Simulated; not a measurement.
# HfO2Ce2, a composed functional: a self-consistent calculation at fixed positions

Program: an electronic-structure code (development build), plane waves with its own PAW datasets. The cell is a known structure type with other elements put in, then strained and with its atoms displaced. It was generated, and needn't be a real material.

## Input

Lengths are in Å, energies in eV and positions fractional. Keys for the starting density, mixing and convergence are left out.

```yaml
crystal:
  lattice:
    - [0.079086, 3.917291, 0.011899]
    - [3.926095, 0.079086, 0.003893]
    - [1.995945, 1.977878, -6.805173]
  atoms:
    - { symbol: Hf, position: [0.006084, 0.932514, 0.000509] }
    - { symbol: O, position: [0.294985, 0.76946, 0.474518] }
    - { symbol: O, position: [0.749483, 0.192635, 0.499619] }
    - { symbol: Ce, position: [0.400507, 0.396745, 0.289609] }
    - { symbol: Ce, position: [0.613898, 0.69174, 0.738455] }
kpoints:
  mp_grid: { grid: [5, 5, 3], shift: [0.5, 0.0, 0.5] }
magnetization:
  spin_polarized: false
scf:
  occupations: { method: cold, width: 0.1293 }
  lower_state_search: "off"
hamiltonian:
  pseudopotentials: { kind: paw }
  xc: { exchange: b88, correlation: none }
basis:
  ecutwfc: 420
```

## Result

- Free energy: -29789.8666 eV per cell, -5957.9733 eV per atom (its zero depends on the PAW datasets)
- Energy extrapolated to zero smearing: -29789.8625 eV per cell
- Valence electrons: 62
- k-points at the start of the run: 38
- Spin: not polarised

Electrons near each atom are the smooth valence density's integral over a sphere (radii in Å: Hf 1.40, O 0.95, Ce 1.40). The spheres may overlap, only waves up to 11 Å⁻¹ are summed, and the values aren't ionic charges.

| Atom | Electrons |
|---|---|
| Hf 1 | 24.00 |
| O 2 | 5.63 |
| O 3 | 5.64 |
| Ce 4 | 9.42 |
| Ce 5 | 9.41 |

Long-wave Fourier components of the smooth valence density, as its integral over the cell times exp(-iG·r), in electrons:

| h k l | d, Å | Re | Im |
|---|---|---|---|
| 0 0 1 | 6.813 | 9.25 | -0.71 |
| 0 1 0 | 3.772 | 13.1 | 10.5 |
| 0 1 1 | 3.769 | 8.20 | 11.0 |
| 1 0 0 | 3.769 | 8.39 | -0.13 |
| 1 0 1 | 3.757 | 14.3 | -0.01 |
| 0 0 2 | 3.406 | 18.1 | 3.36 |
| 1 0 -1 | 2.974 | 25.7 | -0.77 |
| 0 1 -1 | 2.972 | 20.6 | 5.49 |
| 0 1 2 | 2.967 | 23.0 | 3.99 |
| 1 0 2 | 2.957 | 25.5 | -2.57 |
| 1 1 1 | 2.829 | 14.5 | 2.46 |
| 1 -1 0 | 2.717 | 13.4 | -3.37 |
| 1 1 0 | 2.618 | 21.9 | 5.82 |
| 1 1 2 | 2.607 | 20.6 | 7.93 |

This state isn't known to be the ground state.
